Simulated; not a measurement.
# Ni5Er, PBE: a self-consistent calculation at fixed positions

Program: an electronic-structure code (development build), plane waves with its own PAW datasets. The cell is strained, with displaced atoms. It was generated, and needn't be a real material.

## Input

Lengths are in Å, energies in eV and positions fractional. Keys for the starting density, mixing and convergence are left out.

```yaml
crystal:
  lattice:
    - [5.002129, -0.004559, 0.027263]
    - [-2.505013, 4.164026, -0.010799]
    - [0.022264, 0.002671, 4.017401]
  atoms:
    - { symbol: Ni, position: [0.354669, 0.671667, 0.008016] }
    - { symbol: Ni, position: [0.694543, 0.390786, 0.012876] }
    - { symbol: Er, position: [0.070101, 0.063127, 0.946766] }
    - { symbol: Ni, position: [0.516034, 0.056045, 0.516085] }
    - { symbol: Ni, position: [0.58131, 0.554058, 0.509999] }
    - { symbol: Ni, position: [0.975069, 0.467893, 0.544717] }
kpoints:
  mp_grid: { grid: [4, 4, 5], shift: [0.0, 0.5, 0.0] }
magnetization:
  spin_polarized: false
scf:
  occupations: { method: fermi_dirac }
  lower_state_search: "off"
hamiltonian:
  pseudopotentials: { kind: paw }
  xc: pbe
basis:
  ecutwfc: 420
```

## Result

- Free energy: -41284.8850 eV per cell, -6880.8142 eV per atom (its zero depends on the PAW datasets)
- Energy extrapolated to zero smearing: -41284.4524 eV per cell
- Valence electrons: 112
- k-points at the start of the run: 40
- Spin: not polarised

Electrons near each atom are the smooth valence density's integral over a sphere (radii in Å: Ni 1.38, Er 1.40). The spheres may overlap, only waves up to 11 Å⁻¹ are summed, and the values aren't ionic charges.

| Atom | Electrons |
|---|---|
| Ni 1 | 17.70 |
| Ni 2 | 17.98 |
| Er 3 | 20.11 |
| Ni 4 | 17.94 |
| Ni 5 | 17.95 |
| Ni 6 | 18.03 |

Long-wave Fourier components of the smooth valence density, as its integral over the cell times exp(-iG·r), in electrons:

| h k l | d, Å | Re | Im |
|---|---|---|---|
| 1 -1 0 | 4.291 | -9.30 | -7.07 |
| 1 0 0 | 4.284 | -12.7 | 6.43 |
| 0 1 0 | 4.162 | -18.5 | -6.14 |
| 0 0 1 | 4.017 | 1.52 | 10.3 |
| 1 -1 1 | 2.945 | 16.4 | 5.21 |
| 1 0 1 | 2.945 | 13.1 | -7.13 |
| 1 -1 -1 | 2.920 | 16.1 | 2.96 |
| 1 0 -1 | 2.916 | 10.3 | -20.3 |
| 0 1 1 | 2.892 | 11.0 | 3.17 |
| 0 1 -1 | 2.888 | 5.74 | -1.40 |
| 2 -1 0 | 2.501 | 25.8 | -0.46 |
| 1 -2 0 | 2.428 | 23.8 | -2.13 |
| 1 1 0 | 2.424 | 16.3 | -25.2 |
| 2 -2 0 | 2.145 | 26.0 | -1.70 |

This state isn't known to be the ground state.
